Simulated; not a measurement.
# F4Ni2, a composed functional: a self-consistent calculation at fixed positions

Program: an electronic-structure code (development build), plane waves with its own PAW datasets. The cell is strained, with displaced atoms. It was generated, and needn't be a real material.

## Input

Lengths are in Å, energies in eV and positions fractional. Keys for the starting density, mixing and convergence are left out.

```yaml
crystal:
  lattice:
    - [4.848999, 0.205527, 0.048097]
    - [0.205527, 4.629774, -0.024551]
    - [0.031897, -0.016282, 3.193781]
  atoms:
    - { symbol: F, position: [0.261863, 0.297018, 0.97512] }
    - { symbol: F, position: [0.196239, 0.783037, 0.528327] }
    - { symbol: F, position: [0.677748, 0.704511, 0.020748] }
    - { symbol: F, position: [0.783718, 0.202488, 0.473426] }
    - { symbol: Ni, position: [0.027033, 0.00426, 0.982146], spin: 2.0 }
    - { symbol: Ni, position: [0.484651, 0.461586, 0.46182], spin: -2.0 }
kpoints:
  mp_grid: { grid: [2, 2, 3], shift: [0, 0, 0] }
magnetization:
  spin_polarized: true
scf:
  occupations: { method: fermi_dirac, width: 0.1061 }
hamiltonian:
  pseudopotentials: { kind: paw }
  xc: { preset: r2scan0, exx: 0.058 }
basis:
  ecutwfc: 500
```

## Result

The hybrid ran on the mesh above. Its free energy and density were then corrected to a 4×4×6 mesh, by adding the change that an r2SCAN run showed between the two meshes.

- Free energy: -14929.4643 eV per cell, -2488.2440 eV per atom (its zero depends on the PAW datasets)
- Valence electrons: 64
- k-points at the start of the run: 8
- Spin: collinear
- Total spin moment of the cell: about 0.0 μB

Electrons near each atom are the smooth valence density's integral over a sphere (radii in Å: F 0.96, Ni 1.38). The spheres may overlap, only waves up to 11 Å⁻¹ are summed, and the values aren't ionic charges. The spin moments are the program's own, from other spheres that don't overlap.

| Atom | Electrons | Spin moment, μB |
|---|---|---|
| F 1 | 6.78 | -0.02 |
| F 2 | 6.78 | 0.04 |
| F 3 | 6.70 | -0.05 |
| F 4 | 6.80 | 0.02 |
| Ni 5 | 17.44 | 1.69 |
| Ni 6 | 17.55 | -1.67 |

Long-wave Fourier components of the smooth valence density, as its integral over the cell times exp(-iG·r), in electrons:

| h k l | d, Å | Re | Im |
|---|---|---|---|
| 1 0 0 | 4.834 | 0.00 | -4.48 |
| 0 1 0 | 4.617 | -0.05 | -3.88 |
| 1 1 0 | 3.494 | 29.1 | 1.31 |
| 1 -1 0 | 3.203 | 28.5 | -1.93 |
| 0 0 1 | 3.193 | 0.37 | -1.53 |
| 1 0 1 | 2.690 | 22.4 | 3.15 |
| 0 1 -1 | 2.641 | 20.0 | -1.71 |
| 1 0 -1 | 2.639 | 16.1 | -6.34 |
| 0 1 1 | 2.612 | 17.9 | 6.69 |
| 2 0 0 | 2.417 | 7.35 | -5.79 |
| 1 1 1 | 2.364 | -15.8 | -10.1 |
| 1 1 -1 | 2.350 | -16.7 | -7.05 |
| 0 2 0 | 2.308 | 6.30 | 4.14 |
| 1 -1 1 | 2.286 | 17.4 | 0.48 |

This state isn't known to be the ground state.
